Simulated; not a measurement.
# LaAu2, a composed functional: a self-consistent calculation at fixed positions

Program: an electronic-structure code (development build), plane waves with its own PAW datasets. The cell is a known structure type with other elements put in, then strained and with its atoms displaced. It was generated, and needn't be a real material.

## Input

Lengths are in Å, energies in eV and positions fractional. Keys for the starting density, mixing and convergence are left out.

```yaml
crystal:
  lattice:
    - [2.354965, 4.201874, -0.093093]
    - [-2.286799, 4.162518, -0.060353]
    - [-0.025847, -0.069941, 3.787137]
  atoms:
    - { symbol: La, position: [0.010434, 0.992371, 0.007753] }
    - { symbol: Au, position: [0.353692, 0.319527, 0.499411] }
    - { symbol: Au, position: [0.642254, 0.676086, 0.502669] }
kpoints:
  mp_grid: { grid: [5, 5, 5], shift: [0.0, 0.0, 0.0] }
magnetization:
  spin_polarized: false
scf:
  occupations: { method: fermi_dirac }
  lower_state_search: "off"
hamiltonian:
  pseudopotentials: { kind: paw }
  xc: { exchange: { rpw86: 0.71, pbe: 0.29 }, correlation: pbesol }
basis:
  ecutwfc: 420
```

## Result

- Free energy: -32747.1044 eV per cell, -10915.7015 eV per atom (its zero depends on the PAW datasets)
- Energy extrapolated to zero smearing: -32747.0745 eV per cell
- Valence electrons: 49
- k-points at the start of the run: 63
- Spin: not polarised

Electrons near each atom are the smooth valence density's integral over a sphere (radii in Å: La 1.40, Au 1.40). The spheres may overlap, only waves up to 11 Å⁻¹ are summed, and the values aren't ionic charges.

| Atom | Electrons |
|---|---|
| La 1 | 8.15 |
| Au 2 | 17.95 |
| Au 3 | 17.96 |

Long-wave Fourier components of the smooth valence density, as its integral over the cell times exp(-iG·r), in electrons:

| h k l | d, Å | Re | Im |
|---|---|---|---|
| 1 1 0 | 4.180 | -6.72 | -0.45 |
| 1 0 0 | 4.086 | -11.9 | -0.63 |
| 0 1 0 | 4.030 | -6.60 | 0.11 |
| 0 0 1 | 3.785 | -22.3 | -0.09 |
| 1 1 -1 | 2.858 | 13.3 | 0.43 |
| 1 0 -1 | 2.819 | 17.3 | 0.21 |
| 0 1 -1 | 2.767 | 13.1 | 0.53 |
| 1 1 1 | 2.756 | 13.1 | -0.03 |
| 0 1 1 | 2.751 | 12.6 | 0.06 |
| 1 0 1 | 2.736 | 16.4 | -0.30 |
| 2 1 0 | 2.406 | 20.5 | 0.51 |
| 1 2 0 | 2.372 | 20.5 | 0.80 |
| 1 -1 0 | 2.321 | 19.4 | -0.27 |
| 2 2 0 | 2.090 | -7.62 | -0.56 |

This state isn't known to be the ground state.
